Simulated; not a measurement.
# Ni2Sb2Ho2, r2SCAN: a self-consistent calculation at fixed positions

Program: an electronic-structure code (development build), plane waves with its own PAW datasets. The cell is strained, with displaced atoms. It was generated, and needn't be a real material.

## Input

Lengths are in Å, energies in eV and positions fractional. Keys for the starting density, mixing and convergence are left out.

```yaml
crystal:
  lattice:
    - [-3.231841, 6.399994, 3.277955]
    - [3.186841, 0.049856, 3.133244]
    - [3.215679, 3.181408, 0.021017]
  atoms:
    - { symbol: Ni, position: [0.133384, 0.389775, 0.298056] }
    - { symbol: Ni, position: [0.645613, 0.869341, 0.186832] }
    - { symbol: Sb, position: [0.000798, 0.961289, 0.064418] }
    - { symbol: Sb, position: [0.459558, 0.524654, 0.996017] }
    - { symbol: Ho, position: [0.266332, 0.765359, 0.500242] }
    - { symbol: Ho, position: [0.7461, 0.242943, 0.513267] }
kpoints:
  mp_grid: { grid: [3, 5, 5], shift: [0.5, 0.0, 0.0] }
magnetization:
  spin_polarized: false
scf:
  occupations: { method: gaussian, width: 0.1655 }
  lower_state_search: standard
hamiltonian:
  pseudopotentials: { kind: paw }
  xc: r2scan
basis:
  ecutwfc: 500
```

## Result

- Free energy: -47348.5506 eV per cell, -7891.4251 eV per atom (its zero depends on the PAW datasets)
- Energy extrapolated to zero smearing: -47348.3148 eV per cell
- Valence electrons: 108
- k-points at the start of the run: 38
- Spin: not polarised

Electrons near each atom are the smooth valence density's integral over a sphere (radii in Å: Ni 1.38, Sb 1.40, Ho 1.40). The spheres may overlap, only waves up to 11 Å⁻¹ are summed, and the values aren't ionic charges.

| Atom | Electrons |
|---|---|
| Ni 1 | 17.86 |
| Ni 2 | 17.73 |
| Sb 3 | 13.26 |
| Sb 4 | 13.35 |
| Ho 5 | 19.06 |
| Ho 6 | 19.01 |

Long-wave Fourier components of the smooth valence density, as its integral over the cell times exp(-iG·r), in electrons:

| h k l | d, Å | Re | Im |
|---|---|---|---|
| 1 0 0 | 7.458 | -0.99 | -2.56 |
| 0 1 1 | 3.860 | 7.47 | 8.51 |
| 1 0 1 | 3.811 | -6.02 | -0.34 |
| 0 1 0 | 3.769 | 0.66 | 5.54 |
| 2 0 0 | 3.729 | -16.3 | -22.0 |
| 1 1 1 | 3.694 | -7.79 | 30.6 |
| 0 0 1 | 3.661 | -9.30 | -30.5 |
| 1 -1 0 | 3.617 | -9.15 | 31.4 |
| 1 -1 -1 | 3.212 | 21.1 | 8.64 |
| 2 0 1 | 3.177 | 17.5 | 1.26 |
| 1 1 0 | 3.158 | 18.1 | 4.67 |
| 2 1 1 | 2.944 | 9.85 | -12.7 |
| 1 0 -1 | 2.932 | -3.84 | 9.68 |
| 2 -1 0 | 2.905 | 0.83 | -4.52 |

This state isn't known to be the ground state.
